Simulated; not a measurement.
# NdSi2Co3, BLYP: a self-consistent calculation at fixed positions

Program: an electronic-structure code (development build), plane waves with its own PAW datasets. The cell is a known structure type with other elements put in, then strained and with its atoms displaced. It was generated, and needn't be a real material.

## Input

Lengths are in Å, energies in eV and positions fractional. Keys for the starting density, mixing and convergence are left out.

```yaml
crystal:
  lattice:
    - [2.78631, 4.851201, 0.014169]
    - [-2.775907, 4.845194, 0.001796]
    - [0.007484, 0.005575, 3.37356]
  atoms:
    - { symbol: Nd, position: [0.023197, 0.975514, 0.008137] }
    - { symbol: Si, position: [0.353597, 0.332021, 0.011061] }
    - { symbol: Si, position: [0.692166, 0.662716, 0.98454] }
    - { symbol: Co, position: [0.465506, 0.509313, 0.55612] }
    - { symbol: Co, position: [0.530465, 0.969928, 0.445949] }
    - { symbol: Co, position: [0.017318, 0.480524, 0.531433] }
kpoints:
  mp_grid: { grid: [4, 4, 5], shift: [0.5, 0.5, 0.0] }
magnetization:
  spin_polarized: false
scf:
  occupations: { method: gaussian, width: 0.146 }
  lower_state_search: "off"
hamiltonian:
  pseudopotentials: { kind: paw }
  xc: blyp
basis:
  ecutwfc: 420
```

## Result

- Free energy: -24033.1134 eV per cell, -4005.5189 eV per atom (its zero depends on the PAW datasets)
- Energy extrapolated to zero smearing: -24033.0044 eV per cell
- Valence electrons: 73
- k-points at the start of the run: 40
- Spin: not polarised

Electrons near each atom are the smooth valence density's integral over a sphere (radii in Å: Nd 1.40, Si 1.40, Co 1.39). The spheres may overlap, only waves up to 11 Å⁻¹ are summed, and the values aren't ionic charges.

| Atom | Electrons |
|---|---|
| Nd 1 | 11.55 |
| Si 2 | 3.99 |
| Si 3 | 3.91 |
| Co 4 | 17.07 |
| Co 5 | 17.01 |
| Co 6 | 17.03 |

Long-wave Fourier components of the smooth valence density, as its integral over the cell times exp(-iG·r), in electrons:

| h k l | d, Å | Re | Im |
|---|---|---|---|
| 1 1 0 | 4.848 | -7.66 | 2.64 |
| 1 0 0 | 4.829 | -6.93 | -3.14 |
| 0 1 0 | 4.820 | -7.73 | 3.41 |
| 0 0 1 | 3.373 | -27.8 | 2.48 |
| 2 1 0 | 2.797 | -4.01 | -7.04 |
| 1 2 0 | 2.792 | -4.51 | -1.16 |
| 1 -1 0 | 2.781 | -4.15 | 8.62 |
| 1 1 1 | 2.773 | 16.6 | 4.03 |
| 1 0 1 | 2.773 | 17.3 | 2.82 |
| 0 1 -1 | 2.767 | 16.1 | 10.5 |
| 1 1 -1 | 2.765 | 17.6 | -7.05 |
| 0 1 1 | 2.761 | 17.6 | -11.4 |
| 1 0 -1 | 2.759 | 13.6 | -1.16 |
| 2 2 0 | 2.424 | 37.1 | 4.00 |

This state isn't known to be the ground state.
